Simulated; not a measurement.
# Ni2Bi2P6, r2SCAN0: a self-consistent calculation at fixed positions

Program: an electronic-structure code (development build), plane waves with its own PAW datasets. The cell is a known structure type with other elements put in, then strained and with its atoms displaced. It was generated, and needn't be a real material.

## Input

Lengths are in Å, energies in eV and positions fractional. Keys for the starting density, mixing and convergence are left out.

```yaml
crystal:
  lattice:
    - [2.900902, -2.025567, -5.251562]
    - [0.041299, 3.584002, -5.244451]
    - [3.899347, 2.089967, 5.241511]
  atoms:
    - { symbol: Ni, position: [0.345373, 0.357225, 0.058338] }
    - { symbol: Ni, position: [0.647402, 0.66679, 0.955492] }
    - { symbol: Bi, position: [0.139804, 0.141736, 0.427695] }
    - { symbol: Bi, position: [0.869327, 0.852835, 0.582831] }
    - { symbol: P, position: [0.559499, 0.942725, 0.754287] }
    - { symbol: P, position: [0.256823, 0.555721, 0.739406] }
    - { symbol: P, position: [0.932261, 0.258369, 0.737281] }
    - { symbol: P, position: [0.436176, 0.058329, 0.248888] }
    - { symbol: P, position: [0.771514, 0.428411, 0.252885] }
    - { symbol: P, position: [0.054359, 0.751198, 0.241216] }
kpoints:
  mp_grid: { grid: [2, 2, 2], shift: [0, 0, 0] }
magnetization:
  spin_polarized: false
scf:
  occupations: { method: methfessel_paxton, width: 0.0772 }
hamiltonian:
  pseudopotentials: { kind: paw }
  xc: r2scan0
basis:
  ecutwfc: 500
```

## Result

The hybrid ran on the mesh above. Its free energy and density were then corrected to a 4×4×3 mesh, by adding the change that an r2SCAN run showed between the two meshes.

- Free energy: -41045.5457 eV per cell, -4104.5546 eV per atom (its zero depends on the PAW datasets)
- Valence electrons: 96
- k-points at the start of the run: 8
- Spin: not polarised

Electrons near each atom are the smooth valence density's integral over a sphere (radii in Å: Ni 1.38, Bi 1.40, P 1.39). The spheres may overlap, only waves up to 11 Å⁻¹ are summed, and the values aren't ionic charges.

| Atom | Electrons |
|---|---|
| Ni 1 | 17.38 |
| Ni 2 | 17.46 |
| Bi 3 | 13.27 |
| Bi 4 | 13.18 |
| P 5 | 4.43 |
| P 6 | 4.53 |
| P 7 | 4.40 |
| P 8 | 4.43 |
| P 9 | 4.56 |
| P 10 | 4.44 |

Long-wave Fourier components of the smooth valence density, as its integral over the cell times exp(-iG·r), in electrons:

| h k l | d, Å | Re | Im |
|---|---|---|---|
| 0 0 1 | 5.801 | 9.44 | -0.68 |
| 0 1 0 | 5.248 | -3.99 | 1.29 |
| 1 1 -1 | 5.246 | -5.75 | 0.46 |
| 1 0 0 | 5.184 | -3.24 | -0.71 |
| 1 1 0 | 4.657 | -16.9 | 0.50 |
| 1 0 -1 | 4.655 | -16.2 | 0.08 |
| 0 1 -1 | 4.597 | -13.6 | 0.77 |
| 0 1 1 | 3.435 | -37.7 | 3.09 |
| 1 1 -2 | 3.410 | -39.2 | -1.23 |
| 1 0 1 | 3.376 | -38.6 | 0.99 |
| 1 2 -1 | 3.176 | 39.0 | -1.62 |
| 2 1 -1 | 3.166 | 38.8 | 0.46 |
| 1 -1 0 | 3.148 | 38.1 | 2.07 |
| 1 0 -2 | 2.955 | -3.06 | 0.31 |

This state isn't known to be the ground state.
